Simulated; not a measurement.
# AlSnIr2, PBEsol: a self-consistent calculation at fixed positions

Program: an electronic-structure code (development build), plane waves with its own PAW datasets. The cell is a known structure type with other elements put in, then strained and with its atoms displaced. It was generated, and needn't be a real material.

## Input

Lengths are in Å, energies in eV and positions fractional. Keys for the starting density, mixing and convergence are left out.

```yaml
crystal:
  lattice:
    - [0.059771, 3.157707, 3.239372]
    - [3.28046, 0.000225, 3.298918]
    - [3.233925, 3.170718, 0.046759]
  atoms:
    - { symbol: Al, position: [0.470569, 0.59183, 0.496489] }
    - { symbol: Sn, position: [0.976318, 0.948266, 0.06096] }
    - { symbol: Ir, position: [0.240587, 0.227459, 0.283483] }
    - { symbol: Ir, position: [0.873796, 0.801379, 0.647561] }
kpoints:
  mp_grid: { grid: [5, 5, 5], shift: [0.5, 0.5, 0.5] }
magnetization:
  spin_polarized: false
scf:
  occupations: { method: fermi_dirac }
  lower_state_search: "off"
hamiltonian:
  pseudopotentials: { kind: paw }
  xc: pbesol
basis:
  ecutwfc: 420
```

## Result

- Free energy: -30070.3961 eV per cell, -7517.5990 eV per atom (its zero depends on the PAW datasets)
- Energy extrapolated to zero smearing: -30070.3639 eV per cell
- Valence electrons: 51
- k-points at the start of the run: 63
- Spin: not polarised

Electrons near each atom are the smooth valence density's integral over a sphere (radii in Å: Al 1.40, Sn 1.40, Ir 1.40). The spheres may overlap, only waves up to 11 Å⁻¹ are summed, and the values aren't ionic charges.

| Atom | Electrons |
|---|---|
| Al 1 | 2.69 |
| Sn 2 | 12.84 |
| Ir 3 | 16.12 |
| Ir 4 | 16.47 |

Long-wave Fourier components of the smooth valence density, as its integral over the cell times exp(-iG·r), in electrons:

| h k l | d, Å | Re | Im |
|---|---|---|---|
| 1 1 1 | 3.748 | 3.40 | 2.45 |
| 0 1 0 | 3.748 | 13.8 | 3.16 |
| 0 0 1 | 3.678 | -1.84 | -5.68 |
| 1 0 0 | 3.658 | 17.4 | -2.23 |
| 1 1 0 | 3.244 | -7.01 | 11.2 |
| 0 1 1 | 3.226 | -11.6 | -3.64 |
| 1 0 1 | 3.164 | -11.9 | 1.22 |
| 1 2 1 | 2.326 | 18.2 | -1.66 |
| 0 1 -1 | 2.270 | 15.1 | 0.57 |
| 1 1 2 | 2.264 | 19.5 | -1.95 |
| 2 1 1 | 2.261 | 15.1 | -4.77 |
| 1 -1 0 | 2.254 | 18.9 | -4.72 |
| 1 0 -1 | 2.251 | 12.7 | -1.89 |
| 1 2 0 | 1.970 | -3.79 | 8.04 |

This state isn't known to be the ground state.
